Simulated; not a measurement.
# O, PBE: a self-consistent calculation at fixed positions

Program: an electronic-structure code (development build), plane waves with its own PAW datasets. The system is an isolated atom, molecule or cluster in a periodic box.

## Input

Lengths are in Å, energies in eV and positions fractional. Keys for the starting density, mixing and convergence are left out.

```yaml
crystal:
  lattice:
    - [9.659372, 0.0, 0.0]
    - [0.0, 8.664708, 0.0]
    - [0.0, 0.0, 10.821741]
  atoms:
    - { symbol: O, position: [0.101311, 0.34521, 0.833827] }
kpoints:
  mp_grid: { grid: [1, 1, 1], shift: [0.0, 0.0, 0.0] }
magnetization:
  spin_polarized: false
scf:
  occupations: { method: fermi_dirac }
  lower_state_search: "off"
hamiltonian:
  pseudopotentials: { kind: paw }
  xc: pbe
basis:
  ecutwfc: 420
```

## Result

- Free energy: -560.3394 eV per cell, -560.3394 eV per atom (its zero depends on the PAW datasets)
- Energy extrapolated to zero smearing: -560.1485 eV per cell
- Valence electrons: 6
- k-points at the start of the run: 1
- Spin: not polarised

Electrons near each atom are the smooth valence density's integral over a sphere (radii in Å: O 0.95). The spheres may overlap, only waves up to 11 Å⁻¹ are summed, and the values aren't ionic charges.

| Atom | Electrons |
|---|---|
| O 1 | 5.00 |

Long-wave Fourier components of the smooth valence density, as its integral over the cell times exp(-iG·r), in electrons:

| h k l | d, Å | Re | Im |
|---|---|---|---|
| 0 0 1 | 10.822 | 2.93 | 5.03 |
| 1 0 0 | 9.659 | 4.64 | -3.43 |
| 0 1 0 | 8.665 | -3.22 | -4.73 |
| 1 0 1 | 7.206 | 5.15 | 2.22 |
| 1 0 -1 | 7.206 | -0.61 | -5.57 |
| 0 1 1 | 6.764 | 2.39 | -5.01 |
| 0 1 -1 | 6.764 | -5.54 | 0.40 |
| 1 1 0 | 6.450 | -5.21 | -1.82 |
| 1 -1 0 | 6.450 | 0.21 | 5.51 |
| 1 1 1 | 5.540 | -1.01 | -5.26 |
| 1 1 -1 | 5.540 | -4.07 | 3.48 |
| 1 -1 1 | 5.540 | -4.52 | 2.87 |
| 1 -1 -1 | 5.540 | 4.73 | 2.51 |
| 0 0 2 | 5.411 | -2.63 | 4.63 |

This state isn't known to be the ground state.
